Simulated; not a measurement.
# Sn2Al2Sr3, PBE: a self-consistent calculation at fixed positions

Program: an electronic-structure code (development build), plane waves with its own PAW datasets. The cell is strained, with displaced atoms. It was generated, and needn't be a real material.

## Input

Lengths are in Å, energies in eV and positions fractional. Keys for the starting density, mixing and convergence are left out.

```yaml
crystal:
  lattice:
    - [-0.012318, -0.008854, 4.956398]
    - [4.450425, -0.005377, -0.011125]
    - [2.219453, 10.009225, -2.501486]
  atoms:
    - { symbol: Sn, position: [0.348587, 0.685288, 0.710492] }
    - { symbol: Sn, position: [0.613842, 0.3211, 0.28455] }
    - { symbol: Al, position: [0.461888, 0.045236, 0.869717] }
    - { symbol: Al, position: [0.542294, 0.909856, 0.135801] }
    - { symbol: Sr, position: [0.983538, 0.502145, 0.987662] }
    - { symbol: Sr, position: [0.202592, 0.806389, 0.370084] }
    - { symbol: Sr, position: [0.83641, 0.127315, 0.641906] }
kpoints:
  mp_grid: { grid: [4, 4, 2], shift: [0.5, 0.0, 0.0] }
magnetization:
  spin_polarized: false
scf:
  occupations: { method: cold, width: 0.2398 }
  lower_state_search: "off"
hamiltonian:
  pseudopotentials: { kind: paw }
  xc: pbe
basis:
  ecutwfc: 420
```

## Result

- Free energy: -23759.0101 eV per cell, -3394.1443 eV per atom (its zero depends on the PAW datasets)
- Energy extrapolated to zero smearing: -23759.0034 eV per cell
- Valence electrons: 64
- k-points at the start of the run: 16
- Spin: not polarised

Electrons near each atom are the smooth valence density's integral over a sphere (radii in Å: Sn 1.40, Al 1.40, Sr 1.40). The spheres may overlap, only waves up to 11 Å⁻¹ are summed, and the values aren't ionic charges.

| Atom | Electrons |
|---|---|
| Sn 1 | 12.42 |
| Sn 2 | 12.39 |
| Al 3 | 2.06 |
| Al 4 | 2.03 |
| Sr 5 | 8.00 |
| Sr 6 | 8.04 |
| Sr 7 | 8.06 |

Long-wave Fourier components of the smooth valence density, as its integral over the cell times exp(-iG·r), in electrons:

| h k l | d, Å | Re | Im |
|---|---|---|---|
| 0 0 1 | 10.007 | -5.44 | 1.01 |
| 0 0 2 | 5.004 | -15.5 | 0.63 |
| 1 0 -1 | 4.815 | -2.36 | -1.61 |
| 1 0 0 | 4.807 | -5.39 | -1.71 |
| 0 1 0 | 4.346 | -5.87 | 2.06 |
| 0 1 1 | 4.342 | -17.0 | 0.63 |
| 1 0 -2 | 3.985 | 12.8 | 1.88 |
| 1 0 1 | 3.972 | 10.9 | 5.35 |
| 0 1 -1 | 3.706 | 3.02 | -2.82 |
| 0 1 2 | 3.698 | -0.15 | -1.94 |
| 0 0 3 | 3.336 | 24.1 | 0.84 |
| 1 -1 -1 | 3.320 | 20.6 | -0.77 |
| 1 1 0 | 3.303 | 20.4 | 1.87 |
| 1 -1 -2 | 3.151 | -13.6 | 1.99 |

This state isn't known to be the ground state.
